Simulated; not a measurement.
# BiRbF6, PBEsol: a self-consistent calculation at fixed positions

Program: an electronic-structure code (development build), plane waves with its own PAW datasets. The cell is strained, with displaced atoms. It was generated, and needn't be a real material.

## Input

Lengths are in Å, energies in eV and positions fractional. Keys for the starting density, mixing and convergence are left out.

```yaml
crystal:
  lattice:
    - [3.727664, 2.227548, 2.69892]
    - [-3.812324, 2.263385, 2.792721]
    - [-0.011294, -4.144328, 2.452379]
  atoms:
    - { symbol: Bi, position: [0.991374, 0.005571, 0.99974] }
    - { symbol: Rb, position: [0.498793, 0.500644, 0.496933] }
    - { symbol: F, position: [0.718076, 0.780698, 0.099139] }
    - { symbol: F, position: [0.107171, 0.715276, 0.784663] }
    - { symbol: F, position: [0.784439, 0.100404, 0.716881] }
    - { symbol: F, position: [0.286054, 0.217444, 0.901337] }
    - { symbol: F, position: [0.895451, 0.286089, 0.21474] }
    - { symbol: F, position: [0.207715, 0.902893, 0.27484] }
kpoints:
  mp_grid: { grid: [4, 4, 4], shift: [0.5, 0.0, 0.5] }
magnetization:
  spin_polarized: false
scf:
  occupations: { method: fermi_dirac }
  lower_state_search: "off"
hamiltonian:
  pseudopotentials: { kind: paw }
  xc: pbesol
basis:
  ecutwfc: 420
```

## Result

- Free energy: -20259.9168 eV per cell, -2532.4896 eV per atom (its zero depends on the PAW datasets)
- Energy extrapolated to zero smearing: -20259.9168 eV per cell
- Valence electrons: 66
- k-points at the start of the run: 32
- Spin: not polarised

Electrons near each atom are the smooth valence density's integral over a sphere (radii in Å: Bi 1.40, Rb 1.40, F 0.96). The spheres may overlap, only waves up to 11 Å⁻¹ are summed, and the values aren't ionic charges.

| Atom | Electrons |
|---|---|
| Bi 1 | 14.85 |
| Rb 2 | 7.45 |
| F 3 | 6.77 |
| F 4 | 6.76 |
| F 5 | 6.86 |
| F 6 | 6.75 |
| F 7 | 6.81 |
| F 8 | 6.85 |

Long-wave Fourier components of the smooth valence density, as its integral over the cell times exp(-iG·r), in electrons:

| h k l | d, Å | Re | Im |
|---|---|---|---|
| 0 1 0 | 5.201 | 15.0 | -0.43 |
| 1 0 0 | 5.070 | 15.2 | 0.54 |
| 0 0 1 | 4.761 | 15.5 | -0.16 |
| 1 -1 0 | 3.769 | 11.9 | 0.54 |
| 0 1 -1 | 3.713 | 11.8 | -0.24 |
| 1 0 -1 | 3.688 | 11.2 | 0.54 |
| 1 1 0 | 3.506 | 16.0 | 0.34 |
| 0 1 1 | 3.340 | 15.1 | -0.08 |
| 1 0 1 | 3.287 | 15.1 | -0.11 |
| 1 1 -1 | 3.051 | 11.0 | 0.04 |
| 1 -1 -1 | 2.967 | 11.2 | 0.76 |
| 1 -1 1 | 2.943 | 9.80 | -0.22 |
| 1 1 1 | 2.639 | -20.9 | -0.10 |
| 0 2 0 | 2.600 | -5.08 | -0.58 |

This state isn't known to be the ground state.
